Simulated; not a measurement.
# Sr2TlSe5, r2SCAN: a self-consistent calculation at fixed positions

Program: an electronic-structure code (development build), plane waves with its own PAW datasets. The cell is a crystal's, with a point defect. It was generated, and needn't be a real material.

## Input

Lengths are in Å, energies in eV and positions fractional. Keys for the starting density, mixing and convergence are left out.

```yaml
crystal:
  lattice:
    - [-0.124332, 5.804439, 0.095682]
    - [4.129374, -0.090437, 0.031984]
    - [1.916809, 2.670492, -11.071914]
  atoms:
    - { symbol: Sr, position: [0.277905, 0.784713, 0.359651] }
    - { symbol: Sr, position: [0.630257, 0.129713, 0.668013] }
    - { symbol: Tl, position: [0.007208, 0.001112, 0.000898] }
    - { symbol: Se, position: [0.230369, 0.256364, 0.545006] }
    - { symbol: Se, position: [0.78979, 0.778036, 0.450187] }
    - { symbol: Se, position: [0.650208, 0.37745, 0.207662] }
    - { symbol: Se, position: [0.109222, 0.339735, 0.226504] }
    - { symbol: Se, position: [0.864745, 0.602303, 0.773024] }
kpoints:
  mp_grid: { grid: [3, 5, 2], shift: [0.5, 0.0, 0.0] }
magnetization:
  spin_polarized: false
scf:
  occupations: { method: cold, width: 0.014 }
  lower_state_search: "off"
hamiltonian:
  pseudopotentials: { kind: paw }
  xc: r2scan
basis:
  ecutwfc: 500
```

## Result

- Free energy: -45964.4704 eV per cell, -5745.5588 eV per atom (its zero depends on the PAW datasets)
- Energy extrapolated to zero smearing: -45964.4704 eV per cell
- Valence electrons: 113
- k-points at the start of the run: 16
- Spin: not polarised

Electrons near each atom are the smooth valence density's integral over a sphere (radii in Å: Sr 1.40, Tl 1.40, Se 1.40). The spheres may overlap, only waves up to 11 Å⁻¹ are summed, and the values aren't ionic charges.

| Atom | Electrons |
|---|---|
| Sr 1 | 8.19 |
| Sr 2 | 8.06 |
| Tl 3 | 11.10 |
| Se 4 | 14.91 |
| Se 5 | 14.85 |
| Se 6 | 14.79 |
| Se 7 | 14.90 |
| Se 8 | 14.91 |

Long-wave Fourier components of the smooth valence density, as its integral over the cell times exp(-iG·r), in electrons:

| h k l | d, Å | Re | Im |
|---|---|---|---|
| 0 0 1 | 11.130 | -19.3 | -14.6 |
| 1 0 0 | 5.657 | 21.4 | 10.5 |
| 1 0 1 | 5.565 | -1.26 | 7.77 |
| 0 0 2 | 5.565 | -10.7 | -5.70 |
| 1 0 -1 | 4.645 | 18.5 | 2.45 |
| 1 0 2 | 4.496 | 0.47 | -6.01 |
| 0 1 0 | 4.069 | -10.1 | -10.6 |
| 0 1 1 | 4.045 | -11.4 | 2.88 |
| 0 0 3 | 3.710 | -15.4 | 4.65 |
| 0 1 -1 | 3.632 | 9.86 | -10.6 |
| 1 0 -2 | 3.590 | 7.60 | -18.4 |
| 0 1 2 | 3.581 | -1.41 | 13.1 |
| 1 0 3 | 3.475 | 22.3 | -12.3 |
| 1 -1 0 | 3.433 | 19.5 | -11.3 |

This state isn't known to be the ground state.
